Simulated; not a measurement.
# TlClO4, a composed functional: a self-consistent calculation at fixed positions

Program: an electronic-structure code (development build), plane waves with its own PAW datasets. The cell is strained, with displaced atoms. It was generated, and needn't be a real material.

## Input

Lengths are in Å, energies in eV and positions fractional. Keys for the starting density, mixing and convergence are left out.

```yaml
crystal:
  lattice:
    - [0.017785, 3.830818, 3.808506]
    - [3.818457, 0.028552, 3.797739]
    - [3.843766, 3.84536, 0.003243]
  atoms:
    - { symbol: Tl, position: [0.507556, 0.488029, 0.488696] }
    - { symbol: Cl, position: [0.99271, 0.019058, 2.0e-06] }
    - { symbol: O, position: [0.137092, 0.130804, 0.11434] }
    - { symbol: O, position: [0.627709, 0.118826, 0.134955] }
    - { symbol: O, position: [0.132113, 0.114553, 0.615991] }
    - { symbol: O, position: [0.131407, 0.629743, 0.124783] }
kpoints:
  mp_grid: { grid: [4, 4, 4], shift: [0.0, 0.0, 0.5] }
magnetization:
  spin_polarized: false
scf:
  occupations: { method: fermi_dirac }
  lower_state_search: "off"
hamiltonian:
  pseudopotentials: { kind: paw }
  xc: { exchange: { rpbe: 0.23, pbe: 0.77 }, correlation: pbe }
basis:
  ecutwfc: 420
```

## Result

- Free energy: -14788.4903 eV per cell, -2464.7484 eV per atom (its zero depends on the PAW datasets)
- Energy extrapolated to zero smearing: -14788.4902 eV per cell
- Valence electrons: 44
- k-points at the start of the run: 32
- Spin: not polarised

Electrons near each atom are the smooth valence density's integral over a sphere (radii in Å: Tl 1.40, Cl 1.28, O 0.95). The spheres may overlap, only waves up to 11 Å⁻¹ are summed, and the values aren't ionic charges.

| Atom | Electrons |
|---|---|
| Tl 1 | 11.08 |
| Cl 2 | 7.72 |
| O 3 | 5.57 |
| O 4 | 5.61 |
| O 5 | 5.50 |
| O 6 | 5.52 |

Long-wave Fourier components of the smooth valence density, as its integral over the cell times exp(-iG·r), in electrons:

| h k l | d, Å | Re | Im |
|---|---|---|---|
| 1 1 1 | 4.425 | 2.63 | 6.19 |
| 0 0 1 | 4.420 | 2.45 | -8.21 |
| 1 0 0 | 4.398 | 2.13 | -7.27 |
| 0 1 0 | 4.381 | 2.91 | -8.18 |
| 1 0 1 | 3.824 | 12.8 | 0.31 |
| 0 1 1 | 3.822 | 12.1 | 0.82 |
| 1 1 0 | 3.801 | 12.4 | -0.02 |
| 1 1 2 | 2.719 | 8.52 | -0.48 |
| 2 1 1 | 2.701 | 8.52 | 0.67 |
| 1 0 -1 | 2.698 | 8.44 | -1.12 |
| 1 2 1 | 2.693 | 8.37 | 1.85 |
| 0 1 -1 | 2.691 | 8.47 | -0.21 |
| 1 -1 0 | 2.688 | 8.39 | -0.64 |
| 2 1 2 | 2.313 | -8.10 | 4.37 |

This state isn't known to be the ground state.
